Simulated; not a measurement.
# Co4La4Ga2, a composed functional: a self-consistent calculation at fixed positions

Program: an electronic-structure code (development build), plane waves with its own PAW datasets. The cell is a known structure type with other elements put in, at an estimated volume. It was generated, and needn't be a real material.

## Input

Lengths are in Å, energies in eV and positions fractional. Keys for the starting density, mixing and convergence are left out.

```yaml
crystal:
  lattice:
    - [4.906943, 2.868478, 0.0]
    - [4.906943, -2.868478, 0.0]
    - [1.904855, 0.0, -7.702944]
  atoms:
    - { symbol: Co, position: [0.28106, 0.99858, 0.99405] }
    - { symbol: Co, position: [0.00142, 0.71894, 0.50595] }
    - { symbol: Co, position: [0.71894, 0.00142, 0.00595] }
    - { symbol: Co, position: [0.99858, 0.28106, 0.49405] }
    - { symbol: La, position: [0.50019, 0.20831, 0.64571] }
    - { symbol: La, position: [0.79169, 0.49981, 0.85429] }
    - { symbol: La, position: [0.49981, 0.79169, 0.35429] }
    - { symbol: La, position: [0.20831, 0.50019, 0.14571] }
    - { symbol: Ga, position: [0.1252, 0.8748, 0.75] }
    - { symbol: Ga, position: [0.8748, 0.1252, 0.25] }
kpoints:
  mp_grid: { grid: [2, 2, 2], shift: [0, 0, 0] }
magnetization:
  spin_polarized: false
scf:
  occupations: { method: methfessel_paxton, width: 0.0443 }
hamiltonian:
  pseudopotentials: { kind: paw }
  xc:
    exchange: pbe
    correlation: pbe
    exx: { coeff: 0.31, omega: 0.245 }
basis:
  ecutwfc: 420
```

## Result

The hybrid ran on the mesh above. Its free energy and density were then corrected to a 4×4×3 mesh, by adding the change that a PBE run showed between the two meshes.

- Free energy: -53082.8801 eV per cell, -5308.2880 eV per atom (its zero depends on the PAW datasets)
- Valence electrons: 138
- k-points at the start of the run: 6
- Spin: not polarised

Electrons near each atom are the smooth valence density's integral over a sphere (radii in Å: Co 1.39, La 1.40, Ga 1.40). The spheres may overlap, only waves up to 11 Å⁻¹ are summed, and the values aren't ionic charges.

| Atom | Electrons |
|---|---|
| Co 1 | 16.67 |
| Co 2 | 16.67 |
| Co 3 | 16.67 |
| Co 4 | 16.67 |
| La 5 | 8.22 |
| La 6 | 8.22 |
| La 7 | 8.22 |
| La 8 | 8.22 |
| Ga 9 | 12.05 |
| Ga 10 | 12.05 |

Long-wave Fourier components of the smooth valence density, as its integral over the cell times exp(-iG·r), in electrons:

| h k l | d, Å | Re | Im |
|---|---|---|---|
| 0 1 0 | 4.915 | 29.6 | 0.00 |
| 1 0 0 | 4.915 | 29.6 | 0.00 |
| 1 1 0 | 4.763 | 3.68 | 0.00 |
| 0 1 1 | 4.397 | 18.9 | 0.00 |
| 1 0 1 | 4.397 | -18.9 | 0.00 |
| 0 1 -1 | 3.929 | 32.1 | 0.00 |
| 1 0 -1 | 3.929 | -32.1 | 0.00 |
| 0 0 2 | 3.852 | 30.0 | 0.00 |
| 1 1 2 | 3.424 | -6.06 | 0.00 |
| 0 1 2 | 3.232 | 3.01 | 0.00 |
| 1 0 2 | 3.232 | 3.01 | 0.00 |
| 1 -1 0 | 2.869 | -14.0 | 0.00 |
| 0 1 -2 | 2.864 | 13.8 | 0.00 |
| 1 0 -2 | 2.864 | 13.8 | 0.00 |

This state isn't known to be the ground state.
